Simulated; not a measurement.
# DyTe2Eu, r2SCAN: a self-consistent calculation at fixed positions

Program: an electronic-structure code (development build), plane waves with its own PAW datasets. The cell is a known structure type with other elements put in, then strained and with its atoms displaced. It was generated, and needn't be a real material.

## Input

Lengths are in Å, energies in eV and positions fractional. Keys for the starting density, mixing and convergence are left out.

```yaml
crystal:
  lattice:
    - [2.158488, 3.755471, -0.004734]
    - [-2.191421, 3.774485, -0.0141]
    - [0.028575, -2.530416, 8.177645]
  atoms:
    - { symbol: Dy, position: [0.48533, 0.536559, 0.505473] }
    - { symbol: Te, position: [0.262552, 0.213021, 0.684019] }
    - { symbol: Te, position: [0.764437, 0.780633, 0.307652] }
    - { symbol: Eu, position: [0.015732, 0.01363, 0.991369] }
kpoints:
  mp_grid: { grid: [5, 5, 3], shift: [0.0, 0.0, 0.0] }
magnetization:
  spin_polarized: false
scf:
  occupations: { method: fermi_dirac }
  lower_state_search: standard
hamiltonian:
  pseudopotentials: { kind: paw }
  xc: r2scan
basis:
  ecutwfc: 500
```

## Result

- Free energy: -33381.5856 eV per cell, -8345.3964 eV per atom (its zero depends on the PAW datasets)
- Energy extrapolated to zero smearing: -33381.3406 eV per cell
- Valence electrons: 69
- k-points at the start of the run: 38
- Spin: not polarised

Electrons near each atom are the smooth valence density's integral over a sphere (radii in Å: Dy 1.40, Te 1.40, Eu 1.40). The spheres may overlap, only waves up to 11 Å⁻¹ are summed, and the values aren't ionic charges.

| Atom | Electrons |
|---|---|
| Dy 1 | 18.00 |
| Te 2 | 14.33 |
| Te 3 | 14.27 |
| Eu 4 | 14.65 |

Long-wave Fourier components of the smooth valence density, as its integral over the cell times exp(-iG·r), in electrons:

| h k l | d, Å | Re | Im |
|---|---|---|---|
| 0 0 1 | 8.171 | -14.3 | 1.16 |
| 0 0 2 | 4.086 | 10.1 | -0.61 |
| 0 1 0 | 3.733 | 1.95 | 2.44 |
| 1 1 -1 | 3.724 | 0.41 | -1.54 |
| 1 0 0 | 3.710 | -2.98 | -2.47 |
| 0 1 -1 | 3.619 | 3.42 | -4.20 |
| 1 1 0 | 3.594 | 3.71 | -2.62 |
| 1 0 -1 | 3.587 | 4.93 | 2.35 |
| 1 1 -2 | 3.215 | 39.9 | -5.86 |
| 0 1 1 | 3.209 | 39.4 | -3.02 |
| 1 0 1 | 3.202 | 41.8 | -0.76 |
| 0 1 -2 | 3.003 | 7.05 | -0.14 |
| 1 1 1 | 2.979 | 7.77 | 0.49 |
| 1 0 -2 | 2.978 | 9.88 | -5.81 |

This state isn't known to be the ground state.
